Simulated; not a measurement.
# La2O2I2, PBE: a self-consistent calculation at fixed positions

Program: an electronic-structure code (development build), plane waves with its own PAW datasets. The cell is a known structure type with other elements put in, then strained and with its atoms displaced. It was generated, and needn't be a real material.

## Input

Lengths are in Å, energies in eV and positions fractional. Keys for the starting density, mixing and convergence are left out.

```yaml
crystal:
  lattice:
    - [4.063034, -0.014319, 0.005616]
    - [-0.014319, 4.166949, -0.045755]
    - [0.012739, -0.103791, 9.239076]
  atoms:
    - { symbol: La, position: [0.000366, 0.476971, 0.132945] }
    - { symbol: La, position: [0.48921, 0.012582, 0.871041] }
    - { symbol: O, position: [0.007488, 0.997016, 0.999969] }
    - { symbol: O, position: [0.502206, 0.506848, 0.996907] }
    - { symbol: I, position: [0.000359, 0.489965, 0.667058] }
    - { symbol: I, position: [0.492906, 0.996578, 0.328291] }
kpoints:
  mp_grid: { grid: [5, 4, 2], shift: [0.5, 0.5, 0.0] }
magnetization:
  spin_polarized: false
scf:
  occupations: { method: fermi_dirac, width: 0.0968 }
  lower_state_search: "off"
hamiltonian:
  pseudopotentials: { kind: paw }
  xc: pbe
basis:
  ecutwfc: 420
```

## Result

- Free energy: -28672.5106 eV per cell, -4778.7518 eV per atom (its zero depends on the PAW datasets)
- Energy extrapolated to zero smearing: -28672.5106 eV per cell
- Valence electrons: 68
- k-points at the start of the run: 20
- Spin: not polarised

Electrons near each atom are the smooth valence density's integral over a sphere (radii in Å: La 1.40, O 0.95, I 1.40). The spheres may overlap, only waves up to 11 Å⁻¹ are summed, and the values aren't ionic charges.

| Atom | Electrons |
|---|---|
| La 1 | 8.25 |
| La 2 | 8.28 |
| O 3 | 5.71 |
| O 4 | 5.70 |
| I 5 | 15.14 |
| I 6 | 15.15 |

Long-wave Fourier components of the smooth valence density, as the integral over the cell of the density times exp(-iG·r), in electrons:

| h k l | d, Å | Re | Im |
|---|---|---|---|
| 0 0 1 | 9.237 | 9.36 | -0.25 |
| 0 0 2 | 4.619 | -4.23 | -0.19 |
| 0 1 0 | 4.166 | 0.07 | -1.59 |
| 1 0 0 | 4.063 | 0.02 | -1.19 |
| 0 1 -1 | 3.830 | -0.17 | 12.9 |
| 0 1 1 | 3.767 | 1.05 | -13.4 |
| 1 0 1 | 3.723 | -0.61 | 12.6 |
| 1 0 -1 | 3.716 | -0.23 | -13.0 |
| 0 1 -2 | 3.128 | 0.73 | -25.6 |
| 0 0 3 | 3.079 | 23.2 | 1.44 |
| 0 1 2 | 3.060 | -1.33 | 26.1 |
| 1 0 2 | 3.055 | 0.92 | -25.8 |
| 1 0 -2 | 3.047 | -0.33 | 26.0 |
| 1 -1 0 | 2.919 | -18.3 | 0.25 |

This state isn't known to be the ground state.
